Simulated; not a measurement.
# Mo2Se4S, PBE: a self-consistent calculation at fixed positions

Program: an electronic-structure code (development build), plane waves with its own PAW datasets. The cell is a crystal's, with a point defect. It was generated, and needn't be a real material.

## Input

Lengths are in Å, energies in eV and positions fractional. Keys for the starting density, mixing and convergence are left out.

```yaml
crystal:
  lattice:
    - [1.748106, 3.002833, 0.001978]
    - [-1.740187, 2.998261, -0.037099]
    - [0.15521, -0.080537, 13.535021]
  atoms:
    - { symbol: Mo, position: [0.430211, 0.272258, 0.237773] }
    - { symbol: Mo, position: [0.712842, 0.546071, 0.751423] }
    - { symbol: Se, position: [0.374994, 0.355667, 0.622081] }
    - { symbol: Se, position: [0.755047, 0.698218, 0.130164] }
    - { symbol: Se, position: [0.377516, 0.257152, 0.891084] }
    - { symbol: Se, position: [0.754477, 0.608599, 0.370545] }
    - { symbol: S, position: [0.955419, 0.782704, 0.986491] }
kpoints:
  mp_grid: { grid: [6, 6, 2], shift: [0.5, 0.0, 0.0] }
magnetization:
  spin_polarized: false
scf:
  occupations: { method: fermi_dirac }
  lower_state_search: "off"
hamiltonian:
  pseudopotentials: { kind: paw }
  xc: pbe
basis:
  ecutwfc: 420
```

## Result

- Free energy: -32687.7194 eV per cell, -4669.6742 eV per atom (its zero depends on the PAW datasets)
- Energy extrapolated to zero smearing: -32687.6342 eV per cell
- Valence electrons: 98
- k-points at the start of the run: 36
- Spin: not polarised

Electrons near each atom are the smooth valence density's integral over a sphere (radii in Å: Mo 1.40, Se 1.40, S 1.32). The spheres may overlap, only waves up to 11 Å⁻¹ are summed, and the values aren't ionic charges.

| Atom | Electrons |
|---|---|
| Mo 1 | 12.75 |
| Mo 2 | 12.48 |
| Se 3 | 14.99 |
| Se 4 | 15.61 |
| Se 5 | 15.44 |
| Se 6 | 14.89 |
| S 7 | 5.81 |

Long-wave Fourier components of the smooth valence density, as its integral over the cell times exp(-iG·r), in electrons:

| h k l | d, Å | Re | Im |
|---|---|---|---|
| 0 0 1 | 13.532 | 7.65 | -1.49 |
| 0 0 2 | 6.766 | -17.7 | -1.09 |
| 0 0 3 | 4.511 | 3.93 | 5.40 |
| 0 0 4 | 3.383 | -25.7 | 7.29 |
| 1 0 0 | 3.019 | -21.2 | 11.5 |
| 0 1 0 | 3.012 | -27.0 | -5.17 |
| 1 1 0 | 3.000 | -28.8 | 9.73 |
| 0 1 -1 | 2.956 | -7.02 | 4.54 |
| 1 0 1 | 2.955 | 16.4 | -5.15 |
| 1 0 -1 | 2.938 | -13.6 | 5.43 |
| 1 1 -1 | 2.937 | -0.95 | -4.12 |
| 0 1 1 | 2.924 | 23.2 | -0.50 |
| 1 1 1 | 2.922 | -13.2 | 13.8 |
| 0 1 -2 | 2.778 | 4.78 | 2.42 |

This state isn't known to be the ground state.
